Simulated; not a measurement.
# Fe2O4Tl2, PBE with spin-orbit coupling: a self-consistent calculation at fixed positions

Program: an electronic-structure code (development build), plane waves with its own PAW datasets. The cell is strained, with displaced atoms. It was generated, and needn't be a real material.

## Input

Lengths are in Å, energies in eV and positions fractional. Keys for the starting density, mixing and convergence are left out.

```yaml
crystal:
  lattice:
    - [5.738423, 0.049927, -0.144439]
    - [-2.825973, 4.738914, -0.048098]
    - [-0.155622, -3.297877, 4.906475]
  atoms:
    - { symbol: Fe, position: [0.35469, 0.747777, 0.107865], spin: 4, spin_axis: [-0.02631, -0.55765, 0.82966] }
    - { symbol: Fe, position: [0.632853, 0.260805, 0.891768], spin: -4, spin_axis: [-0.02631, -0.55765, 0.82966] }
    - { symbol: O, position: [0.508331, 0.986486, 0.507213] }
    - { symbol: O, position: [0.493246, 0.023257, 0.023298] }
    - { symbol: O, position: [0.009863, 0.513088, 0.99822] }
    - { symbol: O, position: [0.489049, 0.497822, 0.990683] }
    - { symbol: Tl, position: [0.102872, 0.221872, 0.366999] }
    - { symbol: Tl, position: [0.892224, 0.759112, 0.626266] }
kpoints:
  mp_grid: { grid: [4, 5, 4], shift: [0.5, 0.5, 0.5] }
magnetization:
  noncollinear: true
  spin_orbit: true
scf:
  occupations: { method: gaussian, width: 0.1814 }
hamiltonian:
  pseudopotentials: { kind: paw_fr }
  xc: pbe
basis:
  ecutwfc: 420
```

## Result

- Free energy: -34187.5781 eV per cell, -4273.4473 eV per atom (its zero depends on the PAW datasets)
- Energy extrapolated to zero smearing: -34187.5614 eV per cell
- Valence electrons: 82
- k-points at the start of the run: 80
- Spin: spinor wavefunctions
- Total spin moment of the cell: about (0.1, 0.0, -0.1) μB

Electrons near each atom are the smooth valence density's integral over a sphere (radii in Å: Fe 1.40, O 0.95, Tl 1.40). The spheres may overlap, only waves up to 11 Å⁻¹ are summed, and the values aren't ionic charges. The spin moments are the program's own, under a smooth weight round each atom that overlaps its neighbours', so an atom can show some of a neighbour's spin and they needn't add up to the total.

| Atom | Electrons | Spin moment (x, y, z), μB |
|---|---|---|
| Fe 1 | 18.09 | -1.90, -0.47, 1.84 |
| Fe 2 | 17.44 | 2.04, 0.50, -1.97 |
| O 3 | 5.60 | 0.05, 0.01, -0.05 |
| O 4 | 5.85 | -0.04, -0.01, 0.04 |
| O 5 | 5.92 | -0.13, -0.03, 0.13 |
| O 6 | 5.71 | 0.03, 0.01, -0.02 |
| Tl 7 | 11.12 | 0.00, 0.00, 0.00 |
| Tl 8 | 11.12 | -0.01, 0.00, 0.01 |

Long-wave Fourier components of the smooth valence density, as its integral over the cell times exp(-iG·r), in electrons:

| h k l | d, Å | Re | Im |
|---|---|---|---|
| 0 0 1 | 4.817 | 18.5 | -0.42 |
| 1 -1 0 | 4.645 | -17.1 | -2.00 |
| 0 1 -1 | 4.588 | -16.2 | 1.00 |
| 1 0 0 | 4.582 | -13.0 | -1.08 |
| 1 0 -1 | 4.220 | -2.10 | -1.46 |
| 1 -1 1 | 4.009 | -3.35 | -1.03 |
| 0 1 0 | 3.886 | 0.94 | 0.18 |
| 0 1 -2 | 2.949 | -35.5 | 2.77 |
| 1 -1 -1 | 2.928 | -35.3 | -2.49 |
| 2 -1 0 | 2.866 | 34.4 | 1.73 |
| 1 0 1 | 2.825 | -34.1 | -2.08 |
| 1 1 -1 | 2.795 | 34.1 | 1.83 |
| 1 -2 1 | 2.757 | 33.5 | -0.89 |
| 1 0 -2 | 2.575 | -2.81 | -0.93 |

This state isn't known to be the ground state.
